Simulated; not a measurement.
# MgAl2C2, PBE: a self-consistent calculation at fixed positions

Program: an electronic-structure code (development build), plane waves with its own PAW datasets. The cell is a crystal's, with a point defect. It was generated, and needn't be a real material.

## Input

Lengths are in Å, energies in eV and positions fractional. Keys for the starting density, mixing and convergence are left out.

```yaml
crystal:
  lattice:
    - [3.392095, -0.078883, -0.011483]
    - [-1.764362, 2.993043, -0.020709]
    - [-0.019779, -0.05261, 5.803649]
  atoms:
    - { symbol: Mg, position: [0.281718, 0.622531, 0.373171] }
    - { symbol: Al, position: [0.645682, 0.34619, 0.62984] }
    - { symbol: C, position: [0.359741, 0.694974, 0.730253] }
    - { symbol: C, position: [0.601532, 0.28343, 0.25471] }
    - { symbol: Al, position: [0.01464, 0.038432, 0.976225] }
kpoints:
  mp_grid: { grid: [6, 6, 3], shift: [0.0, 0.5, 0.5] }
magnetization:
  spin_polarized: false
scf:
  occupations: { method: fermi_dirac }
  lower_state_search: "off"
hamiltonian:
  pseudopotentials: { kind: paw }
  xc: pbe
basis:
  ecutwfc: 420
```

## Result

- Free energy: -3497.8111 eV per cell, -699.5622 eV per atom (its zero depends on the PAW datasets)
- Energy extrapolated to zero smearing: -3497.7994 eV per cell
- Valence electrons: 24
- k-points at the start of the run: 54
- Spin: not polarised

Electrons near each atom are the smooth valence density's integral over a sphere (radii in Å: Mg 1.40, Al 1.40, C 1.06). The spheres may overlap, only waves up to 11 Å⁻¹ are summed, and the values aren't ionic charges.

| Atom | Electrons |
|---|---|
| Mg 1 | 10.09 |
| Al 2 | 2.92 |
| C 3 | 3.91 |
| C 4 | 3.76 |
| Al 5 | 1.94 |

Long-wave Fourier components of the smooth valence density, as its integral over the cell times exp(-iG·r), in electrons:

| h k l | d, Å | Re | Im |
|---|---|---|---|
| 0 0 1 | 5.803 | -6.21 | -4.87 |
| 1 -1 0 | 3.000 | -5.89 | 5.50 |
| 0 1 0 | 2.951 | -6.32 | 4.38 |
| 0 0 2 | 2.901 | -4.58 | 6.24 |
| 1 0 0 | 2.882 | -4.74 | -7.00 |
| 1 -1 1 | 2.668 | 3.45 | -1.57 |
| 1 -1 -1 | 2.662 | 2.54 | -6.30 |
| 0 1 -1 | 2.650 | 4.35 | -6.47 |
| 0 1 1 | 2.611 | 3.25 | -0.30 |
| 1 0 -1 | 2.597 | 3.44 | 3.40 |
| 1 0 1 | 2.566 | -0.61 | 5.74 |
| 1 -1 2 | 2.088 | -3.35 | -3.18 |
| 0 1 -2 | 2.088 | 4.27 | 4.16 |
| 1 -1 -2 | 2.083 | 5.60 | 3.01 |

This state isn't known to be the ground state.
